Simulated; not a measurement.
# F8Ta2In2, r2SCAN: a self-consistent calculation at fixed positions

Program: an electronic-structure code (development build), plane waves with its own PAW datasets. The cell is a known structure type with other elements put in, at an estimated volume. It was generated, and needn't be a real material.

## Input

Lengths are in Å, energies in eV and positions fractional. Keys for the starting density, mixing and convergence are left out.

```yaml
crystal:
  lattice:
    - [5.016809, 0.0, 0.0]
    - [0.0, 5.998183, 0.0]
    - [-0.133214, 0.0, 5.354673]
  atoms:
    - { symbol: F, position: [0.23977, 0.11908, 0.59863] }
    - { symbol: F, position: [0.76023, 0.11908, 0.90137] }
    - { symbol: F, position: [0.76023, 0.88092, 0.40137] }
    - { symbol: F, position: [0.23977, 0.88092, 0.09863] }
    - { symbol: F, position: [0.28482, 0.39701, 0.06319] }
    - { symbol: F, position: [0.71518, 0.39701, 0.43681] }
    - { symbol: F, position: [0.71518, 0.60299, 0.93681] }
    - { symbol: F, position: [0.28482, 0.60299, 0.56319] }
    - { symbol: Ta, position: [0.5, 0.67397, 0.25] }
    - { symbol: Ta, position: [0.5, 0.32603, 0.75] }
    - { symbol: In, position: [0.0, 0.17845, 0.25] }
    - { symbol: In, position: [0.0, 0.82155, 0.75] }
kpoints:
  mp_grid: { grid: [4, 3, 4], shift: [0.0, 0.0, 0.0] }
magnetization:
  spin_polarized: false
scf:
  occupations: { method: fermi_dirac }
  lower_state_search: "off"
hamiltonian:
  pseudopotentials: { kind: paw }
  xc: r2scan
total_charge: -2
basis:
  ecutwfc: 500
```

## Result

- Free energy: -37563.0478 eV per cell, -3130.2540 eV per atom (its zero depends on the PAW datasets)
- Energy extrapolated to zero smearing: -37562.7866 eV per cell
- Valence electrons: 110
- k-points at the start of the run: 20
- Spin: not polarised

Electrons near each atom are the smooth valence density's integral over a sphere (radii in Å: F 0.96, Ta 1.40, In 1.40). The spheres may overlap, only waves up to 11 Å⁻¹ are summed, and the values aren't ionic charges.

| Atom | Electrons |
|---|---|
| F 1 | 6.86 |
| F 2 | 6.86 |
| F 3 | 6.86 |
| F 4 | 6.86 |
| F 5 | 6.85 |
| F 6 | 6.85 |
| F 7 | 6.85 |
| F 8 | 6.85 |
| Ta 9 | 11.88 |
| Ta 10 | 11.88 |
| In 11 | 11.74 |
| In 12 | 11.74 |

Long-wave Fourier components of the smooth valence density, as its integral over the cell times exp(-iG·r), in electrons:

| h k l | d, Å | Re | Im |
|---|---|---|---|
| 0 1 0 | 5.998 | -1.99 | 0.00 |
| 1 0 0 | 5.015 | -2.98 | 0.00 |
| 0 1 1 | 3.994 | 2.50 | 0.00 |
| 0 1 -1 | 3.994 | -2.50 | 0.00 |
| 1 1 0 | 3.848 | 20.9 | 0.00 |
| 1 -1 0 | 3.848 | 20.9 | 0.00 |
| 1 1 -1 | 3.153 | 25.4 | 0.00 |
| 1 -1 -1 | 3.153 | -25.4 | 0.00 |
| 1 1 1 | 3.097 | -24.4 | 0.00 |
| 1 -1 1 | 3.097 | 24.4 | 0.00 |
| 0 2 0 | 2.999 | -9.62 | 0.00 |
| 0 0 2 | 2.677 | -4.32 | 0.00 |
| 0 2 1 | 2.617 | -0.41 | 0.00 |
| 0 2 -1 | 2.617 | 0.41 | 0.00 |

This state isn't known to be the ground state.
